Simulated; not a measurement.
# NiF2, PBE: a self-consistent calculation at fixed positions

Program: an electronic-structure code (development build), plane waves with its own PAW datasets. The system is an isolated atom, molecule or cluster in a periodic box.

## Input

Lengths are in Å, energies in eV and positions fractional. Keys for the starting density, mixing and convergence are left out.

```yaml
crystal:
  lattice:
    - [11.321407, 0.0, 0.0]
    - [0.0, 11.321407, 0.0]
    - [0.0, 0.0, 11.321407]
  atoms:
    - { symbol: Ni, position: [0.5, 0.5, 0.5], spin: 2 }
    - { symbol: F, position: [0.5, 0.5, 0.646181824] }
    - { symbol: F, position: [0.5, 0.5, 0.353818176] }
kpoints:
  mp_grid: { grid: [1, 1, 1], shift: [0.0, 0.0, 0.0] }
magnetization:
  spin_polarized: true
scf:
  occupations: { method: fermi_dirac }
hamiltonian:
  pseudopotentials: { kind: paw }
  xc: pbe
total_charge: 1
basis:
  ecutwfc: 420
```

## Result

- Free energy: -7444.6452 eV per cell, -2481.5484 eV per atom (its zero depends on the PAW datasets)
- Energy extrapolated to zero smearing: -7444.6369 eV per cell
- Valence electrons: 31
- k-points at the start of the run: 1
- Spin: collinear
- Total spin moment of the cell: about 3.0 μB

Electrons near each atom are the smooth valence density's integral over a sphere (radii in Å: Ni 1.38, F 0.96). The spheres may overlap, only waves up to 11 Å⁻¹ are summed, and the values aren't ionic charges. The spin moments are the program's own, from other spheres that don't overlap.

| Atom | Electrons | Spin moment, μB |
|---|---|---|
| Ni 1 | 18.34 | 1.66 |
| F 2 | 6.60 | 0.43 |
| F 3 | 6.60 | 0.43 |

Long-wave Fourier components of the smooth valence density, as its integral over the cell times exp(-iG·r), in electrons:

| h k l | d, Å | Re | Im |
|---|---|---|---|
| 0 0 1 | 11.321 | -25.0 | 0.00 |
| 0 1 0 | 11.321 | -30.4 | 0.00 |
| 1 0 0 | 11.321 | -30.4 | 0.00 |
| 0 1 1 | 8.005 | 24.5 | 0.00 |
| 0 1 -1 | 8.005 | 24.5 | 0.00 |
| 1 0 1 | 8.005 | 24.5 | 0.00 |
| 1 0 -1 | 8.005 | 24.5 | 0.00 |
| 1 1 0 | 8.005 | 29.8 | 0.00 |
| 1 -1 0 | 8.005 | 29.8 | 0.00 |
| 1 1 1 | 6.536 | -24.1 | 0.00 |
| 1 1 -1 | 6.536 | -24.1 | 0.00 |
| 1 -1 1 | 6.536 | -24.1 | 0.00 |
| 1 -1 -1 | 6.536 | -24.1 | 0.00 |
| 0 0 2 | 5.661 | 12.3 | 0.00 |

This state isn't known to be the ground state.
